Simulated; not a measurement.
# Rh3BZr, PBEsol: a self-consistent calculation at fixed positions

Program: an electronic-structure code (development build), plane waves with its own PAW datasets. The cell is a known structure type with other elements put in, at an estimated volume. It was generated, and needn't be a real material.

## Input

Lengths are in Å, energies in eV and positions fractional. Keys for the starting density, mixing and convergence are left out.

```yaml
crystal:
  lattice:
    - [3.896074, 0.0, 0.0]
    - [0.0, 3.896074, 0.0]
    - [0.0, 0.0, 3.896074]
  atoms:
    - { symbol: Rh, position: [0.0, 0.5, 0.5] }
    - { symbol: Rh, position: [0.5, 0.0, 0.5] }
    - { symbol: Rh, position: [0.5, 0.5, 0.0] }
    - { symbol: B, position: [0.5, 0.5, 0.5] }
    - { symbol: Zr, position: [0.0, 0.0, 0.0] }
kpoints:
  mp_grid: { grid: [5, 5, 5], shift: [0.5, 0.5, 0.5] }
magnetization:
  spin_polarized: false
scf:
  occupations: { method: fermi_dirac }
  lower_state_search: "off"
hamiltonian:
  pseudopotentials: { kind: paw }
  xc: pbesol
basis:
  ecutwfc: 420
```

## Result

- Free energy: -23300.1381 eV per cell, -4660.0276 eV per atom (its zero depends on the PAW datasets)
- Energy extrapolated to zero smearing: -23300.1337 eV per cell
- Valence electrons: 66
- k-points at the start of the run: 10
- Spin: not polarised

Electrons near each atom are the smooth valence density's integral over a sphere (radii in Å: Rh 1.40, B 1.15, Zr 1.40). The spheres may overlap, only waves up to 11 Å⁻¹ are summed, and the values aren't ionic charges.

| Atom | Electrons |
|---|---|
| Rh 1 | 17.09 |
| Rh 2 | 17.09 |
| Rh 3 | 17.09 |
| B 4 | 4.36 |
| Zr 5 | 10.32 |

Long-wave Fourier components of the smooth valence density, as its integral over the cell times exp(-iG·r), in electrons:

| h k l | d, Å | Re | Im |
|---|---|---|---|
| 0 0 1 | 3.896 | -7.04 | 0.00 |
| 0 1 0 | 3.896 | -7.04 | 0.00 |
| 1 0 0 | 3.896 | -7.04 | 0.00 |
| 0 1 1 | 2.755 | -3.45 | 0.00 |
| 0 1 -1 | 2.755 | -3.45 | 0.00 |
| 1 0 1 | 2.755 | -3.45 | 0.00 |
| 1 0 -1 | 2.755 | -3.45 | 0.00 |
| 1 1 0 | 2.755 | -3.45 | 0.00 |
| 1 -1 0 | 2.755 | -3.45 | 0.00 |
| 1 1 1 | 2.249 | 26.7 | 0.00 |
| 1 1 -1 | 2.249 | 26.7 | 0.00 |
| 1 -1 1 | 2.249 | 26.7 | 0.00 |
| 1 -1 -1 | 2.249 | 26.7 | 0.00 |
| 0 0 2 | 1.948 | 22.5 | 0.00 |

This state isn't known to be the ground state.
